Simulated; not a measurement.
# Sn4Ru4Ni4, a composed functional: a self-consistent calculation at fixed positions

Program: an electronic-structure code (development build), plane waves with its own PAW datasets. The cell is a known structure type with other elements put in, at an estimated volume. It was generated, and needn't be a real material.

## Input

Lengths are in Å, energies in eV and positions fractional. Keys for the starting density, mixing and convergence are left out.

```yaml
crystal:
  lattice:
    - [6.733259, 0.0, 0.0]
    - [0.0, 4.150261, 0.0]
    - [0.0, 0.0, 7.100945]
  atoms:
    - { symbol: Sn, position: [0.301, 0.25, 0.41] }
    - { symbol: Sn, position: [0.199, 0.75, 0.91] }
    - { symbol: Sn, position: [0.801, 0.25, 0.09] }
    - { symbol: Sn, position: [0.699, 0.75, 0.59] }
    - { symbol: Ru, position: [0.0, 0.25, 0.7] }
    - { symbol: Ru, position: [0.5, 0.75, 0.2] }
    - { symbol: Ru, position: [0.5, 0.25, 0.8] }
    - { symbol: Ru, position: [0.0, 0.75, 0.3] }
    - { symbol: Ni, position: [0.199, 0.25, 0.09] }
    - { symbol: Ni, position: [0.301, 0.75, 0.59] }
    - { symbol: Ni, position: [0.699, 0.25, 0.41] }
    - { symbol: Ni, position: [0.801, 0.75, 0.91] }
kpoints:
  mp_grid: { grid: [3, 4, 3], shift: [0.0, 0.5, 0.5] }
magnetization:
  spin_polarized: false
scf:
  occupations: { method: gaussian, width: 0.0387 }
  lower_state_search: "off"
hamiltonian:
  pseudopotentials: { kind: paw }
  xc: { exchange: { rpw86: 0.44, pbe: 0.56 }, correlation: lyp }
basis:
  ecutwfc: 420
```

## Result

- Free energy: -71152.4642 eV per cell, -5929.3720 eV per atom (its zero depends on the PAW datasets)
- Energy extrapolated to zero smearing: -71152.4587 eV per cell
- Valence electrons: 192
- k-points at the start of the run: 8
- Spin: not polarised

Electrons near each atom are the smooth valence density's integral over a sphere (radii in Å: Sn 1.40, Ru 1.40, Ni 1.38). The spheres may overlap, only waves up to 11 Å⁻¹ are summed, and the values aren't ionic charges.

| Atom | Electrons |
|---|---|
| Sn 1 | 12.54 |
| Sn 2 | 12.54 |
| Sn 3 | 12.54 |
| Sn 4 | 12.54 |
| Ru 5 | 14.85 |
| Ru 6 | 14.85 |
| Ru 7 | 14.85 |
| Ru 8 | 14.85 |
| Ni 9 | 17.90 |
| Ni 10 | 17.90 |
| Ni 11 | 17.90 |
| Ni 12 | 17.90 |

Long-wave Fourier components of the smooth valence density, as its integral over the cell times exp(-iG·r), in electrons:

| h k l | d, Å | Re | Im |
|---|---|---|---|
| 1 0 1 | 4.886 | 12.7 | 0.00 |
| 1 0 -1 | 4.886 | 12.7 | 0.00 |
| 0 1 1 | 3.583 | -9.28 | 0.00 |
| 0 1 -1 | 3.583 | 9.28 | 0.00 |
| 0 0 2 | 3.550 | 4.98 | 0.00 |
| 2 0 0 | 3.367 | -32.1 | 0.00 |
| 1 1 1 | 3.163 | -17.5 | 0.00 |
| 1 1 -1 | 3.163 | -17.5 | 0.00 |
| 1 -1 1 | 3.163 | 17.5 | 0.00 |
| 1 -1 -1 | 3.163 | 17.5 | 0.00 |
| 1 0 2 | 3.141 | -18.9 | 0.00 |
| 1 0 -2 | 3.141 | 18.9 | 0.00 |
| 2 0 1 | 3.042 | -7.02 | 0.00 |
| 2 0 -1 | 3.042 | 7.02 | 0.00 |

This state isn't known to be the ground state.
